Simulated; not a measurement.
# Cu2Zr4, HSE06: a self-consistent calculation at fixed positions

Program: an electronic-structure code (development build), plane waves with its own PAW datasets. The cell is strained, with displaced atoms. It was generated, and needn't be a real material.

## Input

Lengths are in Å, energies in eV and positions fractional. Keys for the starting density, mixing and convergence are left out.

```yaml
crystal:
  lattice:
    - [-1.604923, 1.695349, 5.736017]
    - [3.28591, 0.00748, 0.01975]
    - [0.01496, 6.602454, 0.055837]
  atoms:
    - { symbol: Cu, position: [0.995104, 0.937296, 0.017087], spin: 1.0 }
    - { symbol: Cu, position: [0.99136, 0.035808, 0.50467], spin: 1.0 }
    - { symbol: Zr, position: [0.615582, 0.265003, 0.341365], spin: 0.0 }
    - { symbol: Zr, position: [0.710677, 0.420315, 0.824197], spin: 0.0 }
    - { symbol: Zr, position: [0.299149, 0.607403, 0.18498], spin: 0.0 }
    - { symbol: Zr, position: [0.313904, 0.643264, 0.681462], spin: 0.0 }
kpoints:
  mp_grid: { grid: [2, 3, 2], shift: [0, 0, 0] }
magnetization:
  spin_polarized: true
scf:
  occupations: { method: fermi_dirac, width: 0.0526 }
hamiltonian:
  pseudopotentials: { kind: paw }
  xc: hse06
basis:
  ecutwfc: 420
```

## Result

The hybrid ran on the mesh above. Its free energy and density were then corrected to a 3×6×3 mesh, by adding the change that a PBE run showed between the two meshes.

- Free energy: -29992.1922 eV per cell, -4998.6987 eV per atom (its zero depends on the PAW datasets)
- Valence electrons: 86
- k-points at the start of the run: 8
- Spin: collinear, with every site's spin moment under 0.01 μB

Electrons near each atom are the smooth valence density's integral over a sphere (radii in Å: Cu 1.40, Zr 1.40). The spheres may overlap, only waves up to 11 Å⁻¹ are summed, and the values aren't ionic charges.

| Atom | Electrons |
|---|---|
| Cu 1 | 18.52 |
| Cu 2 | 18.52 |
| Zr 3 | 10.04 |
| Zr 4 | 9.89 |
| Zr 5 | 9.97 |
| Zr 6 | 9.98 |

Long-wave Fourier components of the smooth valence density, as its integral over the cell times exp(-iG·r), in electrons:

| h k l | d, Å | Re | Im |
|---|---|---|---|
| 0 0 1 | 6.316 | -1.26 | -0.95 |
| 1 0 0 | 5.731 | 18.7 | -0.84 |
| 1 0 1 | 5.038 | -0.12 | 2.03 |
| 1 0 -1 | 3.736 | 4.97 | -0.99 |
| 1 0 2 | 3.186 | 18.2 | -2.53 |
| 0 1 0 | 3.168 | 13.7 | 1.99 |
| 0 0 2 | 3.158 | 15.1 | -2.69 |
| 1 -1 0 | 3.149 | 18.0 | -0.98 |
| 2 0 1 | 2.954 | -5.81 | -4.78 |
| 0 1 1 | 2.929 | -5.40 | 6.07 |
| 1 -1 1 | 2.911 | 1.73 | -9.13 |
| 2 0 0 | 2.865 | 16.2 | 1.56 |
| 0 1 -1 | 2.744 | -0.70 | 13.6 |
| 1 -1 -1 | 2.733 | 0.39 | -8.63 |

This state isn't known to be the ground state.
